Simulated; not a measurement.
# BaAgGe3, r2SCANh: a self-consistent calculation at fixed positions

Program: an electronic-structure code (development build), plane waves with its own PAW datasets. The cell is a known structure type with other elements put in, then strained and with its atoms displaced. It was generated, and needn't be a real material.

## Input

Lengths are in Å, energies in eV and positions fractional. Keys for the starting density, mixing and convergence are left out.

```yaml
crystal:
  lattice:
    - [0.108127, 4.60294, -0.037729]
    - [4.767883, 0.108127, 0.058208]
    - [2.372738, 2.397838, -5.182192]
  atoms:
    - { symbol: Ba, position: [0.983551, 0.037975, 0.987004] }
    - { symbol: Ag, position: [0.665763, 0.651595, 0.712681] }
    - { symbol: Ge, position: [0.405028, 0.396463, 0.194037] }
    - { symbol: Ge, position: [0.759341, 0.259966, 0.494738] }
    - { symbol: Ge, position: [0.245096, 0.765946, 0.490947] }
kpoints:
  mp_grid: { grid: [3, 3, 2], shift: [0, 0, 0] }
magnetization:
  spin_polarized: false
scf:
  occupations: { method: fermi_dirac }
hamiltonian:
  pseudopotentials: { kind: paw }
  xc: r2scanh
basis:
  ecutwfc: 500
```

## Result

The hybrid ran on the mesh above. Its free energy and density were then corrected to a 4×4×4 mesh, by adding the change that an r2SCAN run showed between the two meshes.

- Free energy: -26477.0672 eV per cell, -5295.4134 eV per atom (its zero depends on the PAW datasets)
- Valence electrons: 71
- k-points at the start of the run: 10
- Spin: not polarised

Electrons near each atom are the smooth valence density's integral over a sphere (radii in Å: Ba 1.40, Ag 1.40, Ge 1.40). The spheres may overlap, only waves up to 11 Å⁻¹ are summed, and the values aren't ionic charges.

| Atom | Electrons |
|---|---|
| Ba 1 | 7.37 |
| Ag 2 | 18.37 |
| Ge 3 | 12.86 |
| Ge 4 | 12.83 |
| Ge 5 | 12.87 |

Long-wave Fourier components of the smooth valence density, as its integral over the cell times exp(-iG·r), in electrons:

| h k l | d, Å | Re | Im |
|---|---|---|---|
| 0 0 1 | 5.191 | -17.2 | 4.00 |
| 0 1 0 | 4.371 | -12.2 | 4.27 |
| 0 1 1 | 4.288 | -14.4 | -6.32 |
| 1 0 1 | 4.232 | -16.2 | -2.95 |
| 1 0 0 | 4.178 | -10.7 | 7.33 |
| 1 1 1 | 3.388 | 7.22 | -1.46 |
| 1 -1 0 | 3.234 | 6.73 | -1.80 |
| 1 1 0 | 2.844 | 19.7 | -4.36 |
| 0 1 -1 | 2.834 | 16.3 | -5.28 |
| 1 1 2 | 2.830 | 24.6 | 3.37 |
| 1 0 2 | 2.788 | 16.6 | 3.32 |
| 1 -1 1 | 2.782 | 22.0 | 6.22 |
| 0 1 2 | 2.766 | 15.2 | 3.26 |
| 1 0 -1 | 2.743 | 15.7 | -5.39 |

This state isn't known to be the ground state.
